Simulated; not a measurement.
# Cu6Sn6Ca6, PBE: a self-consistent calculation at fixed positions

Program: an electronic-structure code (development build), plane waves with its own PAW datasets. The cell is a slab in vacuum. It was generated, and needn't be a real material.

## Input

Lengths are in Å, energies in eV and positions fractional. Keys for the starting density, mixing and convergence are left out.

```yaml
crystal:
  lattice:
    - [5.730224, 0.0, 0.0]
    - [-1.41431, -5.492045, 0.0]
    - [0.0, 0.0, 22.857688]
  atoms:
    - { symbol: Cu, position: [0.686099, 0.807597, 0.143188] }
    - { symbol: Cu, position: [0.388037, 0.016143, 0.322479] }
    - { symbol: Cu, position: [0.175507, 0.304994, 0.477151] }
    - { symbol: Cu, position: [0.204448, 0.272186, 0.128627] }
    - { symbol: Cu, position: [0.951088, 0.516782, 0.316127] }
    - { symbol: Cu, position: [0.727469, 0.845527, 0.470104] }
    - { symbol: Sn, position: [0.288873, 0.331931, 0.032927] }
    - { symbol: Sn, position: [0.934473, 0.578904, 0.200491] }
    - { symbol: Sn, position: [0.714014, 0.796775, 0.340898] }
    - { symbol: Sn, position: [0.66358, 0.732317, 0.019273] }
    - { symbol: Sn, position: [0.426093, 0.962403, 0.183515] }
    - { symbol: Sn, position: [0.081463, 0.184824, 0.352586] }
    - { symbol: Ca, position: [0.199041, 0.798597, 0.086049] }
    - { symbol: Ca, position: [0.891079, 0.041387, 0.242863] }
    - { symbol: Ca, position: [0.732288, 0.327314, 0.420904] }
    - { symbol: Ca, position: [0.71111, 0.250788, 0.079255] }
    - { symbol: Ca, position: [0.471518, 0.473407, 0.25388] }
    - { symbol: Ca, position: [0.189465, 0.698574, 0.44068] }
kpoints:
  mp_grid: { grid: [3, 4, 1], shift: [0.5, 0.0, 0.0] }
magnetization:
  spin_polarized: false
scf:
  occupations: { method: fermi_dirac }
  lower_state_search: "off"
hamiltonian:
  pseudopotentials: { kind: paw }
  xc: pbe
basis:
  ecutwfc: 420
```

## Result

- Free energy: -86792.6466 eV per cell, -4821.8137 eV per atom (its zero depends on the PAW datasets)
- Energy extrapolated to zero smearing: -86792.4830 eV per cell
- Valence electrons: 258
- k-points at the start of the run: 7
- Spin: not polarised

Electrons near each atom are the smooth valence density's integral over a sphere (radii in Å: Cu 1.40, Sn 1.40, Ca 1.40). The spheres may overlap, only waves up to 11 Å⁻¹ are summed, and the values aren't ionic charges.

| Atom | Electrons |
|---|---|
| Cu 1 | 18.99 |
| Cu 2 | 18.62 |
| Cu 3 | 18.30 |
| Cu 4 | 18.67 |
| Cu 5 | 18.81 |
| Cu 6 | 18.19 |
| Sn 7 | 12.51 |
| Sn 8 | 12.48 |
| Sn 9 | 12.62 |
| Sn 10 | 12.26 |
| Sn 11 | 12.73 |
| Sn 12 | 12.69 |
| Ca 13 | 8.67 |
| Ca 14 | 8.77 |
| Ca 15 | 8.55 |
| Ca 16 | 8.58 |
| Ca 17 | 8.60 |
| Ca 18 | 8.56 |

Long-wave Fourier components of the smooth valence density, as its integral over the cell times exp(-iG·r), in electrons:

| h k l | d, Å | Re | Im |
|---|---|---|---|
| 0 0 1 | 22.858 | -7.57 | -160 |
| 0 0 2 | 11.429 | 4.99 | 0.18 |
| 0 0 3 | 7.619 | -7.43 | -50.9 |
| 0 0 4 | 5.714 | -2.88 | -8.11 |
| 1 0 0 | 5.549 | 6.82 | 3.26 |
| 0 1 0 | 5.492 | 5.72 | 3.95 |
| 1 0 1 | 5.393 | -18.2 | -11.2 |
| 1 0 -1 | 5.393 | -26.7 | 2.27 |
| 0 1 1 | 5.340 | 0.71 | -4.23 |
| 0 1 -1 | 5.340 | -8.64 | 11.7 |
| 1 0 2 | 4.992 | -11.7 | 9.26 |
| 1 0 -2 | 4.992 | 2.56 | -21.9 |
| 0 1 2 | 4.950 | -4.84 | -8.02 |
| 0 1 -2 | 4.950 | -10.3 | -5.89 |

This state isn't known to be the ground state.
